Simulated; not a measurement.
# Bi2Fe2O6, r2SCAN: a self-consistent calculation at fixed positions

Program: an electronic-structure code (development build), plane waves with its own PAW datasets. The cell matches entry 2102915 of the Crystallography Open Database, at 0.990 times its volume per atom.

## Input

Lengths are in Å, energies in eV and positions fractional. Keys for the starting density, mixing and convergence are left out.

```yaml
crystal:
  lattice:
    - [2.79110162, 1.61144775, 4.63294841]
    - [-2.79110162, 1.61144775, 4.63294841]
    - [0.0, -3.2228955, 4.63294841]
  atoms:
    - { symbol: Bi, position: [0.0, 0.0, 0.0] }
    - { symbol: Bi, position: [0.5, 0.5, 0.5] }
    - { symbol: Fe, position: [0.22153, 0.22153, 0.22153] }
    - { symbol: Fe, position: [0.72153, 0.72153, 0.72153] }
    - { symbol: O, position: [0.40139, 0.52219, 0.93599] }
    - { symbol: O, position: [0.93599, 0.40139, 0.52219] }
    - { symbol: O, position: [0.52219, 0.93599, 0.40139] }
    - { symbol: O, position: [0.43599, 0.02219, 0.90139] }
    - { symbol: O, position: [0.02219, 0.90139, 0.43599] }
    - { symbol: O, position: [0.90139, 0.43599, 0.02219] }
kpoints:
  mp_grid: { grid: [4, 4, 4], shift: [0.5, 0.5, 0.5] }
magnetization:
  spin_polarized: false
scf:
  occupations: { method: cold, width: 0.0232 }
  lower_state_search: "off"
hamiltonian:
  pseudopotentials: { kind: paw }
  xc: r2scan
basis:
  ecutwfc: 500
```

## Result

- Free energy: -37200.7602 eV per cell, -3720.0760 eV per atom (its zero depends on the PAW datasets)
- Energy extrapolated to zero smearing: -37200.7599 eV per cell
- Valence electrons: 98
- k-points at the start of the run: 10
- Spin: not polarised

Electrons near each atom are the smooth valence density's integral over a sphere (radii in Å: Bi 1.40, Fe 1.40, O 0.95). The spheres may overlap, only waves up to 11 Å⁻¹ are summed, and the values aren't ionic charges.

| Atom | Electrons |
|---|---|
| Bi 1 | 12.59 |
| Bi 2 | 12.59 |
| Fe 3 | 16.07 |
| Fe 4 | 16.07 |
| O 5 | 5.66 |
| O 6 | 5.66 |
| O 7 | 5.66 |
| O 8 | 5.66 |
| O 9 | 5.66 |
| O 10 | 5.66 |

Long-wave Fourier components of the smooth valence density, as its integral over the cell times exp(-iG·r), in electrons:

| h k l | d, Å | Re | Im |
|---|---|---|---|
| 1 0 1 | 3.969 | -10.4 | -15.6 |
| 0 1 1 | 3.969 | -10.4 | -15.6 |
| 1 1 0 | 3.969 | -10.4 | -15.6 |
| 1 1 2 | 2.821 | 26.6 | 8.25 |
| 1 2 1 | 2.821 | 26.6 | 8.25 |
| 2 1 1 | 2.821 | 26.6 | 8.25 |
| 0 1 -1 | 2.791 | 26.7 | 0.00 |
| 1 0 -1 | 2.791 | 26.7 | 0.00 |
| 1 -1 0 | 2.791 | 26.7 | 0.00 |
| 1 0 2 | 2.391 | 8.25 | -6.71 |
| 0 1 2 | 2.391 | -8.25 | 6.71 |
| 1 2 0 | 2.391 | -8.25 | 6.71 |
| 2 0 1 | 2.391 | -8.25 | 6.71 |
| 2 1 0 | 2.391 | 8.25 | -6.71 |

This state isn't known to be the ground state.
